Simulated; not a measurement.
# H2Br2SrSbBa2O6Dy, PBE: a self-consistent calculation at fixed positions

Program: an electronic-structure code (development build), plane waves with its own PAW datasets. The cell is a stack of two films. It was generated, and needn't be a real material.

## Input

Lengths are in Å, energies in eV and positions fractional. Keys for the starting density, mixing and convergence are left out.

```yaml
crystal:
  lattice:
    - [5.725348, 0.034227, -0.006513]
    - [2.90009, 6.365364, -0.036813]
    - [-0.010464, -0.049317, 9.196015]
  atoms:
    - { symbol: H, position: [0.991052, 0.091947, 0.319685] }
    - { symbol: H, position: [0.154796, 0.741894, 0.130622] }
    - { symbol: Br, position: [0.856933, 0.339629, 0.145713] }
    - { symbol: Br, position: [0.289843, 0.499446, 0.254] }
    - { symbol: Sr, position: [0.593135, 0.904193, 0.206756] }
    - { symbol: Sb, position: [0.508833, 0.0166, 0.781589] }
    - { symbol: Ba, position: [0.8419, 0.333109, 0.883629] }
    - { symbol: Ba, position: [0.117739, 0.691329, 0.634248] }
    - { symbol: O, position: [0.343832, 0.31223, 0.868986] }
    - { symbol: O, position: [0.870775, 0.876613, 0.879112] }
    - { symbol: O, position: [0.668818, 0.715012, 0.644908] }
    - { symbol: O, position: [0.215871, 0.168679, 0.636564] }
    - { symbol: O, position: [0.657716, 0.195906, 0.641629] }
    - { symbol: O, position: [0.297081, 0.884134, 0.892282] }
    - { symbol: Dy, position: [0.842506, 0.345822, 0.520866] }
kpoints:
  mp_grid: { grid: [4, 3, 2], shift: [0.0, 0.5, 0.0] }
magnetization:
  spin_polarized: false
scf:
  occupations: { method: fermi_dirac }
  lower_state_search: "off"
hamiltonian:
  pseudopotentials: { kind: paw }
  xc: pbe
basis:
  ecutwfc: 420
```

## Result

- Free energy: -41534.4439 eV per cell, -2768.9629 eV per atom (its zero depends on the PAW datasets)
- Energy extrapolated to zero smearing: -41533.9907 eV per cell
- Valence electrons: 117
- k-points at the start of the run: 14
- Spin: not polarised

Electrons near each atom are the smooth valence density's integral over a sphere (radii in Å: H 0.66, Br 1.40, Sr 1.40, Sb 1.40, Ba 1.40, O 0.95, Dy 1.40). The spheres may overlap, only waves up to 11 Å⁻¹ are summed, and the values aren't ionic charges.

| Atom | Electrons |
|---|---|
| H 1 | 0.56 |
| H 2 | 0.46 |
| Br 3 | 6.33 |
| Br 4 | 5.99 |
| Sr 5 | 7.82 |
| Sb 6 | 13.31 |
| Ba 7 | 7.55 |
| Ba 8 | 7.34 |
| O 9 | 5.56 |
| O 10 | 5.50 |
| O 11 | 5.55 |
| O 12 | 5.59 |
| O 13 | 5.60 |
| O 14 | 5.47 |
| Dy 15 | 17.96 |

Long-wave Fourier components of the smooth valence density, as its integral over the cell times exp(-iG·r), in electrons:

| h k l | d, Å | Re | Im |
|---|---|---|---|
| 0 0 1 | 9.196 | -6.93 | 32.8 |
| 0 1 0 | 6.348 | 4.46 | -17.8 |
| 0 1 -1 | 5.250 | 7.84 | -4.55 |
| 1 1 0 | 5.242 | -8.45 | -11.1 |
| 0 1 1 | 5.198 | 17.7 | 23.3 |
| 1 0 0 | 5.196 | -2.24 | 16.0 |
| 0 0 2 | 4.598 | -9.53 | -7.42 |
| 1 1 -1 | 4.567 | -4.27 | 18.6 |
| 1 1 1 | 4.542 | -6.85 | 1.18 |
| 1 0 1 | 4.528 | -9.55 | -16.1 |
| 1 0 -1 | 4.519 | -8.07 | -4.39 |
| 0 1 -2 | 3.743 | -15.3 | -19.3 |
| 0 1 2 | 3.705 | -17.4 | -3.69 |
| 1 1 -2 | 3.468 | 24.3 | -18.1 |

This state isn't known to be the ground state.
